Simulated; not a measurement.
# Os6Si6La3, PBE: a self-consistent calculation at fixed positions

Program: an electronic-structure code (development build), plane waves with its own PAW datasets. The cell is a slab in vacuum. It was generated, and needn't be a real material.

## Input

Lengths are in Å, energies in eV and positions fractional. Keys for the starting density, mixing and convergence are left out.

```yaml
crystal:
  lattice:
    - [5.760118, 0.0, 0.0]
    - [1.490405, 3.867339, 0.0]
    - [0.0, 0.0, 27.0902455]
  atoms:
    - { symbol: Os, position: [0.527538, 0.686991, 0.31376608] }
    - { symbol: Os, position: [0.843149, 0.572801, 0.44207127] }
    - { symbol: Os, position: [0.152252, 0.419504, 0.60184445] }
    - { symbol: Os, position: [0.614474, 0.234998, 0.36611403] }
    - { symbol: Os, position: [0.986169, 0.983541, 0.51721959] }
    - { symbol: Os, position: [0.26868, 0.828829, 0.65705115] }
    - { symbol: Si, position: [0.308488, 0.333889, 0.31614593] }
    - { symbol: Si, position: [0.655513, 0.145009, 0.45038864] }
    - { symbol: Si, position: [0.014865, 0.977648, 0.60697385] }
    - { symbol: Si, position: [0.926574, 0.476108, 0.36455362] }
    - { symbol: Si, position: [0.192111, 0.469504, 0.50673835] }
    - { symbol: Si, position: [0.513416, 0.237248, 0.64034443] }
    - { symbol: La, position: [0.239722, 0.904466, 0.40478388] }
    - { symbol: La, position: [0.582388, 0.72318, 0.55169758] }
    - { symbol: La, position: [0.85838, 0.524661, 0.68623393] }
kpoints:
  mp_grid: { grid: [4, 5, 1], shift: [0.0, 0.0, 0.0] }
magnetization:
  spin_polarized: false
scf:
  occupations: { method: cold, width: 0.0204 }
  lower_state_search: "off"
hamiltonian:
  pseudopotentials: { kind: paw }
  xc: pbe
efield:
  axis: 3
  dipole_correction: true
basis:
  ecutwfc: 420
```

## Result

- Free energy: -90867.0598 eV per cell, -6057.8040 eV per atom (its zero depends on the PAW datasets)
- Energy extrapolated to zero smearing: -90867.0591 eV per cell
- Valence electrons: 153
- k-points at the start of the run: 11
- Spin: not polarised

Electrons near each atom are the smooth valence density's integral over a sphere (radii in Å: Os 1.40, Si 1.40, La 1.40). The spheres may overlap, only waves up to 11 Å⁻¹ are summed, and the values aren't ionic charges.

| Atom | Electrons |
|---|---|
| Os 1 | 15.20 |
| Os 2 | 15.32 |
| Os 3 | 15.62 |
| Os 4 | 15.55 |
| Os 5 | 15.22 |
| Os 6 | 15.48 |
| Si 7 | 4.18 |
| Si 8 | 4.15 |
| Si 9 | 5.58 |
| Si 10 | 4.21 |
| Si 11 | 4.15 |
| Si 12 | 3.96 |
| La 13 | 8.43 |
| La 14 | 8.27 |
| La 15 | 8.36 |

Long-wave Fourier components of the smooth valence density, as its integral over the cell times exp(-iG·r), in electrons:

| h k l | d, Å | Re | Im |
|---|---|---|---|
| 0 0 1 | 27.090 | -110 | -2.46 |
| 0 0 2 | 13.545 | 21.4 | 1.27 |
| 0 0 3 | 9.030 | 36.0 | 1.76 |
| 0 0 4 | 6.773 | -31.0 | -1.97 |
| 0 0 5 | 5.418 | -2.65 | -1.08 |
| 1 0 0 | 5.375 | 3.23 | -0.61 |
| 1 0 1 | 5.272 | 7.66 | 21.4 |
| 1 0 -1 | 5.272 | -28.9 | -23.6 |
| 1 0 2 | 4.996 | -2.97 | -15.1 |
| 1 0 -2 | 4.996 | 50.2 | 26.7 |
| 1 0 3 | 4.619 | -5.48 | -12.1 |
| 1 0 -3 | 4.619 | -45.8 | -10.8 |
| 0 0 6 | 4.515 | 18.7 | 2.41 |
| 1 0 4 | 4.210 | 8.62 | 31.1 |

This state isn't known to be the ground state.
